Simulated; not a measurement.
# La2O12N6, r2SCAN: a self-consistent calculation at fixed positions

Program: an electronic-structure code (development build), plane waves with its own PAW datasets. The cell is disordered. It was generated, and needn't be a real material.

## Input

Lengths are in Å, energies in eV and positions fractional. Keys for the starting density, mixing and convergence are left out.

```yaml
crystal:
  lattice:
    - [6.648808, -1.109112, -0.016548]
    - [-0.8604, 5.686748, -0.590321]
    - [0.566056, 0.620918, 7.837174]
  atoms:
    - { symbol: La, position: [0.726786, 0.347503, 0.751901] }
    - { symbol: La, position: [0.001653, 0.119488, 0.325522] }
    - { symbol: O, position: [0.351321, 0.519372, 0.667313] }
    - { symbol: O, position: [0.166214, 0.731979, 0.737998] }
    - { symbol: O, position: [0.472163, 0.400469, 0.323299] }
    - { symbol: O, position: [0.193664, 0.566781, 0.095612] }
    - { symbol: O, position: [0.779326, 0.571882, 0.259634] }
    - { symbol: O, position: [0.80562, 0.747103, 0.0342] }
    - { symbol: O, position: [0.55283, 0.764232, 0.33713] }
    - { symbol: O, position: [0.245842, 0.144494, 0.787323] }
    - { symbol: O, position: [0.663038, 0.787991, 0.575078] }
    - { symbol: O, position: [0.551312, 0.863691, 0.090452] }
    - { symbol: O, position: [0.97825, 0.074149, 0.935867] }
    - { symbol: O, position: [0.433639, 0.040788, 0.324609] }
    - { symbol: "N", position: [0.944653, 0.906143, 0.696635] }
    - { symbol: "N", position: [0.459383, 0.808423, 0.839926] }
    - { symbol: "N", position: [0.644965, 0.237774, 0.13994] }
    - { symbol: "N", position: [0.317774, 0.019005, 0.045816] }
    - { symbol: "N", position: [0.212333, 0.698305, 0.346617] }
    - { symbol: "N", position: [0.470998, 0.476743, 0.066193] }
kpoints:
  mp_grid: { grid: [3, 4, 3], shift: [0.0, 0.0, 0.0] }
magnetization:
  spin_polarized: false
scf:
  occupations: { method: fermi_dirac, width: 0.0459 }
  lower_state_search: "off"
hamiltonian:
  pseudopotentials: { kind: paw }
  xc: r2scan
basis:
  ecutwfc: 500
```

## Result

- Free energy: -21588.4882 eV per cell, -1079.4244 eV per atom (its zero depends on the PAW datasets)
- Energy extrapolated to zero smearing: -21588.4305 eV per cell
- Valence electrons: 124
- k-points at the start of the run: 19
- Spin: not polarised

Electrons near each atom are the smooth valence density's integral over a sphere (radii in Å: La 1.40, O 0.95, N 1.02). The spheres may overlap, only waves up to 11 Å⁻¹ are summed, and the values aren't ionic charges.

| Atom | Electrons |
|---|---|
| La 1 | 7.82 |
| La 2 | 7.82 |
| O 3 | 5.19 |
| O 4 | 5.19 |
| O 5 | 5.22 |
| O 6 | 5.20 |
| O 7 | 5.24 |
| O 8 | 5.21 |
| O 9 | 5.18 |
| O 10 | 5.18 |
| O 11 | 5.27 |
| O 12 | 5.20 |
| O 13 | 5.23 |
| O 14 | 5.24 |
| N 15 | 4.17 |
| N 16 | 4.07 |
| N 17 | 4.17 |
| N 18 | 4.07 |
| N 19 | 4.11 |
| N 20 | 4.06 |

Long-wave Fourier components of the smooth valence density, as its integral over the cell times exp(-iG·r), in electrons:

| h k l | d, Å | Re | Im |
|---|---|---|---|
| 0 0 1 | 7.869 | 11.1 | -8.51 |
| 1 0 0 | 6.405 | -15.1 | -1.14 |
| 0 1 0 | 5.499 | 3.70 | 13.9 |
| 1 0 1 | 5.086 | 5.45 | 10.3 |
| 1 -1 0 | 5.000 | 9.83 | 3.81 |
| 1 0 -1 | 4.857 | -3.92 | -11.4 |
| 0 1 -1 | 4.547 | 3.84 | -4.79 |
| 0 1 1 | 4.469 | 3.25 | 1.00 |
| 1 -1 1 | 4.326 | -1.80 | -1.09 |
| 1 -1 -1 | 4.121 | -2.65 | -4.93 |
| 0 0 2 | 3.934 | -19.9 | -0.81 |
| 1 1 0 | 3.654 | 5.97 | -4.97 |
| 1 0 2 | 3.425 | 6.16 | 7.64 |
| 1 1 1 | 3.333 | -3.80 | 7.69 |

This state isn't known to be the ground state.
